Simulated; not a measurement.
# WMn, r2SCAN +U: a self-consistent calculation at fixed positions

Program: an electronic-structure code (development build), plane waves with its own PAW datasets. The cell is a known structure type with other elements put in, then strained and with its atoms displaced. It was generated, and needn't be a real material.

## Input

Lengths are in Å, energies in eV and positions fractional. Keys for the starting density, mixing and convergence are left out.

```yaml
crystal:
  lattice:
    - [3.021488, 0.017428, 0.053276]
    - [0.017428, 3.146874, -0.001148]
    - [0.053276, -0.001148, 3.207565]
  atoms:
    - { symbol: W, position: [0.034533, 0.025243, 0.997473] }
    - { symbol: Mn, position: [0.542664, 0.492412, 0.524877] }
kpoints:
  mp_grid: { grid: [6, 6, 6], shift: [0.0, 0.0, 0.0] }
magnetization:
  spin_polarized: false
scf:
  occupations: { method: tetrahedron }
  lower_state_search: "off"
hamiltonian:
  pseudopotentials: { kind: paw }
  xc: r2scan
  hubbard:
    projectors: all-electron-ortho-atomic
    sites: [{ species: Mn, l: d, u_eff: 6.06 }]
basis:
  ecutwfc: 500
```

## Result

- Free energy: -14295.3203 eV per cell, -7147.6602 eV per atom (its zero depends on the PAW datasets)
- Valence electrons: 29
- k-points at the start of the run: 112
- Spin: not polarised

Electrons near each atom are the smooth valence density's integral over a sphere (radii in Å: W 1.40, Mn 1.40). The spheres may overlap, only waves up to 11 Å⁻¹ are summed, and the values aren't ionic charges.

| Atom | Electrons |
|---|---|
| W 1 | 12.33 |
| Mn 2 | 14.77 |

Eigenvalues of the Hubbard occupation matrices (for one spin):

- Mn 2 3d: 0.11 0.12 0.87 0.88 0.88

Long-wave Fourier components of the smooth valence density, as its integral over the cell times exp(-iG·r), in electrons:

| h k l | d, Å | Re | Im |
|---|---|---|---|
| 0 0 1 | 3.206 | -2.84 | 1.83 |
| 0 1 0 | 3.147 | -3.10 | -1.75 |
| 1 0 0 | 3.020 | -2.90 | 1.19 |
| 0 1 -1 | 2.247 | 12.9 | 0.86 |
| 0 1 1 | 2.245 | 13.0 | -1.58 |
| 1 0 1 | 2.237 | 12.2 | -4.37 |
| 1 1 0 | 2.191 | 12.2 | -3.46 |
| 1 -1 0 | 2.167 | 12.1 | -2.77 |
| 1 0 -1 | 2.162 | 12.3 | -1.93 |
| 1 1 1 | 1.830 | -3.35 | 1.38 |
| 1 -1 1 | 1.817 | -2.90 | 2.94 |
| 1 1 -1 | 1.789 | -3.84 | -0.72 |
| 1 -1 -1 | 1.774 | -3.55 | 0.82 |
| 0 0 2 | 1.603 | 7.64 | -1.64 |

This state isn't known to be the ground state.
